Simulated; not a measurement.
# ScPd, r2SCAN: a self-consistent calculation at fixed positions

Program: an electronic-structure code (development build), plane waves with its own PAW datasets. The cell is a known structure type with other elements put in, at an estimated volume. It was generated, and needn't be a real material.

## Input

Lengths are in Å, energies in eV and positions fractional. Keys for the starting density, mixing and convergence are left out.

```yaml
crystal:
  lattice:
    - [3.226598, 0.0, 0.0]
    - [0.0, 3.226598, 0.0]
    - [0.0, 0.0, 3.226598]
  atoms:
    - { symbol: Sc, position: [0.0, 0.0, 0.0] }
    - { symbol: Pd, position: [0.5, 0.5, 0.5] }
kpoints:
  mp_grid: { grid: [6, 6, 6], shift: [0.5, 0.5, 0.5] }
magnetization:
  spin_polarized: false
scf:
  occupations: { method: fermi_dirac }
  lower_state_search: "off"
hamiltonian:
  pseudopotentials: { kind: paw }
  xc: r2scan
basis:
  ecutwfc: 500
```

## Result

- Free energy: -9128.0648 eV per cell, -4564.0324 eV per atom (its zero depends on the PAW datasets)
- Energy extrapolated to zero smearing: -9128.0258 eV per cell
- Valence electrons: 29
- k-points at the start of the run: 10
- Spin: not polarised

Electrons near each atom are the smooth valence density's integral over a sphere (radii in Å: Sc 1.40, Pd 1.40). The spheres may overlap, only waves up to 11 Å⁻¹ are summed, and the values aren't ionic charges.

| Atom | Electrons |
|---|---|
| Sc 1 | 9.65 |
| Pd 2 | 17.49 |

Long-wave Fourier components of the smooth valence density, as its integral over the cell times exp(-iG·r), in electrons:

| h k l | d, Å | Re | Im |
|---|---|---|---|
| 0 0 1 | 3.227 | -5.67 | 0.00 |
| 0 1 0 | 3.227 | -5.67 | 0.00 |
| 1 0 0 | 3.227 | -5.67 | 0.00 |
| 0 1 1 | 2.281 | 13.6 | 0.00 |
| 0 1 -1 | 2.281 | 13.6 | 0.00 |
| 1 0 1 | 2.281 | 13.6 | 0.00 |
| 1 0 -1 | 2.281 | 13.6 | 0.00 |
| 1 1 0 | 2.281 | 13.6 | 0.00 |
| 1 -1 0 | 2.281 | 13.6 | 0.00 |
| 1 1 1 | 1.863 | -2.82 | 0.00 |
| 1 1 -1 | 1.863 | -2.82 | 0.00 |
| 1 -1 1 | 1.863 | -2.82 | 0.00 |
| 1 -1 -1 | 1.863 | -2.82 | 0.00 |
| 0 0 2 | 1.613 | 7.77 | 0.00 |

This state isn't known to be the ground state.
